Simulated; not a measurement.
# N8Si6, r2SCAN: a self-consistent calculation at fixed positions

Program: an electronic-structure code (development build), plane waves with its own PAW datasets. The cell is a crystal's, with a point defect. It was generated, and needn't be a real material.

## Input

Lengths are in Å, energies in eV and positions fractional. Keys for the starting density, mixing and convergence are left out.

```yaml
crystal:
  lattice:
    - [7.804966, -0.037611, -0.052038]
    - [-3.935055, 6.692373, 0.155774]
    - [-0.019893, 0.057274, 2.827175]
  atoms:
    - { symbol: "N", position: [0.765141, 0.170022, 0.248763] }
    - { symbol: Si, position: [0.588373, 0.768638, 0.751758] }
    - { symbol: Si, position: [0.829266, 0.595713, 0.248448] }
    - { symbol: Si, position: [0.230146, 0.8201, 0.754611] }
    - { symbol: Si, position: [0.403278, 0.22971, 0.26118] }
    - { symbol: Si, position: [0.173891, 0.410148, 0.7477] }
    - { symbol: "N", position: [0.029408, 0.32868, 0.246643] }
    - { symbol: "N", position: [0.697656, 0.029468, 0.74901] }
    - { symbol: "N", position: [0.66738, 0.695572, 0.239562] }
    - { symbol: "N", position: [0.966911, 0.661922, 0.726756] }
    - { symbol: "N", position: [0.301566, 0.975593, 0.244633] }
    - { symbol: Si, position: [0.330004, 0.305466, 0.745948] }
    - { symbol: "N", position: [0.665838, 0.33224, 0.251616] }
    - { symbol: "N", position: [0.328086, 0.661026, 0.742879] }
kpoints:
  mp_grid: { grid: [3, 3, 6], shift: [0.5, 0.5, 0.5] }
magnetization:
  spin_polarized: false
scf:
  occupations: { method: fermi_dirac, width: 0.041 }
  lower_state_search: "off"
hamiltonian:
  pseudopotentials: { kind: paw }
  xc: r2scan
basis:
  ecutwfc: 500
```

## Result

- Free energy: -6902.1909 eV per cell, -493.0136 eV per atom (its zero depends on the PAW datasets)
- Energy extrapolated to zero smearing: -6902.1809 eV per cell
- Valence electrons: 64
- k-points at the start of the run: 27
- Spin: not polarised

Electrons near each atom are the smooth valence density's integral over a sphere (radii in Å: N 1.02, Si 1.40). The spheres may overlap, only waves up to 11 Å⁻¹ are summed, and the values aren't ionic charges.

| Atom | Electrons |
|---|---|
| N 1 | 4.53 |
| Si 2 | 5.50 |
| Si 3 | 5.67 |
| Si 4 | 5.40 |
| Si 5 | 5.90 |
| Si 6 | 6.03 |
| N 7 | 5.12 |
| N 8 | 4.90 |
| N 9 | 5.31 |
| N 10 | 5.42 |
| N 11 | 5.35 |
| Si 12 | 5.35 |
| N 13 | 4.99 |
| N 14 | 5.38 |

Long-wave Fourier components of the smooth valence density, as its integral over the cell times exp(-iG·r), in electrons:

| h k l | d, Å | Re | Im |
|---|---|---|---|
| 1 -1 0 | 6.763 | -7.27 | 1.25 |
| 1 0 0 | 6.709 | -3.65 | 2.43 |
| 0 1 0 | 6.669 | -3.74 | -0.25 |
| 2 -1 0 | 3.902 | -5.45 | 0.00 |
| 1 -2 0 | 3.879 | -6.73 | -2.88 |
| 1 1 0 | 3.848 | -2.83 | -0.36 |
| 2 -2 0 | 3.382 | -11.1 | -1.09 |
| 2 0 0 | 3.354 | -10.6 | -1.11 |
| 0 2 0 | 3.335 | -8.54 | -3.76 |
| 0 0 1 | 2.825 | -0.32 | -4.37 |
| 0 1 1 | 2.639 | -9.09 | -1.13 |
| 1 -1 -1 | 2.637 | 5.17 | 1.36 |
| 1 0 1 | 2.612 | 4.94 | 1.33 |
| 1 0 -1 | 2.596 | -5.74 | -0.99 |

This state isn't known to be the ground state.
